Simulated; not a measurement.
# PbBi, PBE: a self-consistent calculation at fixed positions

Program: an electronic-structure code (development build), plane waves with its own PAW datasets. The cell is a known structure type with other elements put in, then strained and with its atoms displaced. It was generated, and needn't be a real material.

## Input

Lengths are in Å, energies in eV and positions fractional. Keys for the starting density, mixing and convergence are left out.

```yaml
crystal:
  lattice:
    - [0.066616, 3.254083, 3.385812]
    - [3.152296, 0.123275, 3.329153]
    - [3.223478, 3.268605, 0.052094]
  atoms:
    - { symbol: Pb, position: [0.983336, 0.064249, 0.044346] }
    - { symbol: Bi, position: [0.541215, 0.460754, 0.48439] }
kpoints:
  mp_grid: { grid: [5, 5, 5], shift: [0.0, 0.5, 0.0] }
magnetization:
  spin_polarized: false
scf:
  occupations: { method: fermi_dirac }
  lower_state_search: "off"
hamiltonian:
  pseudopotentials: { kind: paw }
  xc: pbe
basis:
  ecutwfc: 420
```

## Result

- Free energy: -24302.1172 eV per cell, -12151.0586 eV per atom (its zero depends on the PAW datasets)
- Energy extrapolated to zero smearing: -24302.0978 eV per cell
- Valence electrons: 29
- k-points at the start of the run: 63
- Spin: not polarised

Electrons near each atom are the smooth valence density's integral over a sphere (radii in Å: Pb 1.40, Bi 1.40). The spheres may overlap, only waves up to 11 Å⁻¹ are summed, and the values aren't ionic charges.

| Atom | Electrons |
|---|---|
| Pb 1 | 12.08 |
| Bi 2 | 12.90 |

Long-wave Fourier components of the smooth valence density, as its integral over the cell times exp(-iG·r), in electrons:

| h k l | d, Å | Re | Im |
|---|---|---|---|
| 1 1 1 | 3.819 | -2.06 | -5.86 |
| 0 0 1 | 3.741 | -0.89 | -3.43 |
| 1 0 0 | 3.710 | -0.32 | 3.38 |
| 0 1 0 | 3.627 | -0.98 | -5.77 |
| 1 1 0 | 3.330 | 16.6 | -2.54 |
| 1 0 1 | 3.196 | 16.1 | -2.72 |
| 0 1 1 | 3.152 | 13.9 | -2.11 |
| 2 1 1 | 2.345 | 10.5 | -3.50 |
| 1 1 2 | 2.295 | 8.89 | -3.00 |
| 1 0 -1 | 2.292 | 10.1 | 0.07 |
| 1 2 1 | 2.286 | 8.14 | -2.62 |
| 0 1 -1 | 2.268 | 10.6 | 0.15 |
| 1 -1 0 | 2.197 | 8.82 | -0.06 |
| 2 2 1 | 2.016 | -1.66 | -3.69 |

This state isn't known to be the ground state.
